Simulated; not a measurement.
# Cu3NbSe4, PBE0: a self-consistent calculation at fixed positions

Program: an electronic-structure code (development build), plane waves with its own PAW datasets. The cell is a known structure type with other elements put in, then strained and with its atoms displaced. It was generated, and needn't be a real material.

## Input

Lengths are in Å, energies in eV and positions fractional. Keys for the starting density, mixing and convergence are left out.

```yaml
crystal:
  lattice:
    - [5.646554, -0.085985, 0.063642]
    - [-0.085985, 5.63666, -0.011491]
    - [0.063642, -0.011491, 5.500633]
  atoms:
    - { symbol: Cu, position: [0.986098, 0.50792, 0.504874] }
    - { symbol: Cu, position: [0.508134, 0.998308, 0.484668] }
    - { symbol: Cu, position: [0.513716, 0.502922, 0.001558] }
    - { symbol: Nb, position: [0.506655, 0.509698, 0.494953] }
    - { symbol: Se, position: [0.24579, 0.258474, 0.251102] }
    - { symbol: Se, position: [0.245285, 0.732373, 0.747199] }
    - { symbol: Se, position: [0.740132, 0.729138, 0.230524] }
    - { symbol: Se, position: [0.742502, 0.247113, 0.724152] }
kpoints:
  mp_grid: { grid: [2, 2, 2], shift: [0, 0, 0] }
magnetization:
  spin_polarized: false
scf:
  occupations: { method: fermi_dirac, width: 0.0947 }
hamiltonian:
  pseudopotentials: { kind: paw }
  xc: pbe0
basis:
  ecutwfc: 420
```

## Result

The hybrid ran on the mesh above. Its free energy and density were then corrected to a 3×3×4 mesh, by adding the change that a PBE run showed between the two meshes.

- Free energy: -46313.0394 eV per cell, -5789.1299 eV per atom (its zero depends on the PAW datasets)
- Valence electrons: 134
- k-points at the start of the run: 8
- Spin: not polarised

Electrons near each atom are the smooth valence density's integral over a sphere (radii in Å: Cu 1.40, Nb 1.40, Se 1.40). The spheres may overlap, only waves up to 11 Å⁻¹ are summed, and the values aren't ionic charges.

| Atom | Electrons |
|---|---|
| Cu 1 | 18.85 |
| Cu 2 | 18.72 |
| Cu 3 | 18.93 |
| Nb 4 | 11.74 |
| Se 5 | 15.18 |
| Se 6 | 15.23 |
| Se 7 | 15.44 |
| Se 8 | 15.28 |

Long-wave Fourier components of the smooth valence density, as the integral over the cell of the density times exp(-iG·r), in electrons:

| h k l | d, Å | Re | Im |
|---|---|---|---|
| 1 0 0 | 5.644 | -28.7 | 4.29 |
| 0 1 0 | 5.635 | -31.8 | 1.79 |
| 0 0 1 | 5.500 | -28.5 | -1.72 |
| 1 -1 0 | 4.050 | -7.34 | -1.36 |
| 1 0 1 | 3.984 | -7.34 | 1.32 |
| 0 1 -1 | 3.943 | -7.41 | 2.68 |
| 0 1 1 | 3.929 | -7.92 | 1.75 |
| 1 1 0 | 3.928 | -7.52 | -2.04 |
| 1 0 -1 | 3.895 | -7.64 | -4.11 |
| 1 -1 1 | 3.291 | 40.9 | -45.2 |
| 1 -1 -1 | 3.232 | 41.3 | 44.5 |
| 1 1 1 | 3.217 | 30.3 | 44.2 |
| 1 1 -1 | 3.176 | 38.4 | -46.3 |
| 2 0 0 | 2.822 | 6.73 | -5.39 |

This state isn't known to be the ground state.
